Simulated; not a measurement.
# LuAs, PBE: a self-consistent calculation at fixed positions

Program: an electronic-structure code (development build), plane waves with its own PAW datasets. The cell is a known structure type with other elements put in, at an estimated volume. It was generated, and needn't be a real material.

## Input

Lengths are in Å, energies in eV and positions fractional. Keys for the starting density, mixing and convergence are left out.

```yaml
crystal:
  lattice:
    - [0.0, 2.951957, 2.951957]
    - [2.951957, 0.0, 2.951957]
    - [2.951957, 2.951957, 0.0]
  atoms:
    - { symbol: Lu, position: [0.5, 0.5, 0.5] }
    - { symbol: As, position: [0.0, 0.0, 0.0] }
kpoints:
  mp_grid: { grid: [5, 5, 5], shift: [0.0, 0.0, 0.0] }
magnetization:
  spin_polarized: false
scf:
  occupations: { method: fermi_dirac }
  lower_state_search: "off"
hamiltonian:
  pseudopotentials: { kind: paw }
  xc: pbe
basis:
  ecutwfc: 420
```

## Result

- Free energy: -19591.2980 eV per cell, -9795.6490 eV per atom (its zero depends on the PAW datasets)
- Energy extrapolated to zero smearing: -19591.2938 eV per cell
- Valence electrons: 40
- k-points at the start of the run: 10
- Spin: not polarised

Electrons near each atom are the smooth valence density's integral over a sphere (radii in Å: Lu 1.40, As 1.40). The spheres may overlap, only waves up to 11 Å⁻¹ are summed, and the values aren't ionic charges.

| Atom | Electrons |
|---|---|
| Lu 1 | 22.73 |
| As 2 | 14.18 |

Long-wave Fourier components of the smooth valence density, as its integral over the cell times exp(-iG·r), in electrons:

| h k l | d, Å | Re | Im |
|---|---|---|---|
| 1 1 1 | 3.409 | -7.37 | 0.00 |
| 0 0 1 | 3.409 | -7.37 | 0.00 |
| 0 1 0 | 3.409 | -7.37 | 0.00 |
| 1 0 0 | 3.409 | -7.37 | 0.00 |
| 0 1 1 | 2.952 | 26.9 | 0.00 |
| 1 0 1 | 2.952 | 26.9 | 0.00 |
| 1 1 0 | 2.952 | 26.9 | 0.00 |
| 1 1 2 | 2.087 | 20.5 | 0.00 |
| 1 -1 0 | 2.087 | 20.5 | 0.00 |
| 0 1 -1 | 2.087 | 20.5 | 0.00 |
| 1 0 -1 | 2.087 | 20.5 | 0.00 |
| 1 2 1 | 2.087 | 20.5 | 0.00 |
| 2 1 1 | 2.087 | 20.5 | 0.00 |
| 1 -1 1 | 1.780 | -4.82 | 0.00 |

This state isn't known to be the ground state.
